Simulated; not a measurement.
# Cd8Ba4, a composed functional: a self-consistent calculation at fixed positions

Program: an electronic-structure code (development build), plane waves with its own PAW datasets. The cell is a known structure type with other elements put in, at an estimated volume. It was generated, and needn't be a real material.

## Input

Lengths are in Å, energies in eV and positions fractional. Keys for the starting density, mixing and convergence are left out.

```yaml
crystal:
  lattice:
    - [7.897072, 0.0, 0.0]
    - [0.0, 4.694695, 0.0]
    - [0.0, 0.0, 9.466396]
  atoms:
    - { symbol: Cd, position: [0.1393, 0.25, 0.4265] }
    - { symbol: Cd, position: [0.3607, 0.75, 0.9265] }
    - { symbol: Cd, position: [0.6393, 0.25, 0.0735] }
    - { symbol: Cd, position: [0.8607, 0.75, 0.5735] }
    - { symbol: Ba, position: [0.2366, 0.25, 0.1215] }
    - { symbol: Ba, position: [0.2634, 0.75, 0.6215] }
    - { symbol: Ba, position: [0.7366, 0.25, 0.3785] }
    - { symbol: Ba, position: [0.7634, 0.75, 0.8785] }
    - { symbol: Cd, position: [0.029, 0.25, 0.8387] }
    - { symbol: Cd, position: [0.471, 0.75, 0.3387] }
    - { symbol: Cd, position: [0.529, 0.25, 0.6613] }
    - { symbol: Cd, position: [0.971, 0.75, 0.1613] }
kpoints:
  mp_grid: { grid: [3, 4, 2], shift: [0.0, 0.0, 0.5] }
magnetization:
  spin_polarized: false
scf:
  occupations: { method: fermi_dirac }
  lower_state_search: "off"
hamiltonian:
  pseudopotentials: { kind: paw }
  xc: { exchange: rpw86, correlation: pbe }
basis:
  ecutwfc: 420
```

## Result

- Free energy: -90433.1750 eV per cell, -7536.0979 eV per atom (its zero depends on the PAW datasets)
- Energy extrapolated to zero smearing: -90433.0642 eV per cell
- Valence electrons: 200
- k-points at the start of the run: 6
- Spin: not polarised

Electrons near each atom are the smooth valence density's integral over a sphere (radii in Å: Cd 1.40, Ba 1.40). The spheres may overlap, only waves up to 11 Å⁻¹ are summed, and the values aren't ionic charges.

| Atom | Electrons |
|---|---|
| Cd 1 | 18.82 |
| Cd 2 | 18.82 |
| Cd 3 | 18.82 |
| Cd 4 | 18.82 |
| Ba 5 | 7.50 |
| Ba 6 | 7.50 |
| Ba 7 | 7.50 |
| Ba 8 | 7.50 |
| Cd 9 | 18.77 |
| Cd 10 | 18.77 |
| Cd 11 | 18.77 |
| Cd 12 | 18.77 |

Long-wave Fourier components of the smooth valence density, as its integral over the cell times exp(-iG·r), in electrons:

| h k l | d, Å | Re | Im |
|---|---|---|---|
| 1 0 1 | 6.064 | -2.00 | 0.00 |
| 1 0 -1 | 6.064 | -2.00 | 0.00 |
| 0 0 2 | 4.733 | 12.1 | 0.00 |
| 0 1 1 | 4.206 | 10.8 | 0.00 |
| 0 1 -1 | 4.206 | -10.8 | 0.00 |
| 1 0 2 | 4.060 | 28.3 | 0.00 |
| 1 0 -2 | 4.060 | -28.3 | 0.00 |
| 2 0 0 | 3.949 | 27.3 | 0.00 |
| 1 1 1 | 3.712 | 22.4 | 0.00 |
| 1 1 -1 | 3.712 | 22.4 | 0.00 |
| 1 -1 1 | 3.712 | -22.4 | 0.00 |
| 1 -1 -1 | 3.712 | -22.4 | 0.00 |
| 2 0 1 | 3.644 | -10.4 | 0.00 |
| 2 0 -1 | 3.644 | 10.4 | 0.00 |

This state isn't known to be the ground state.
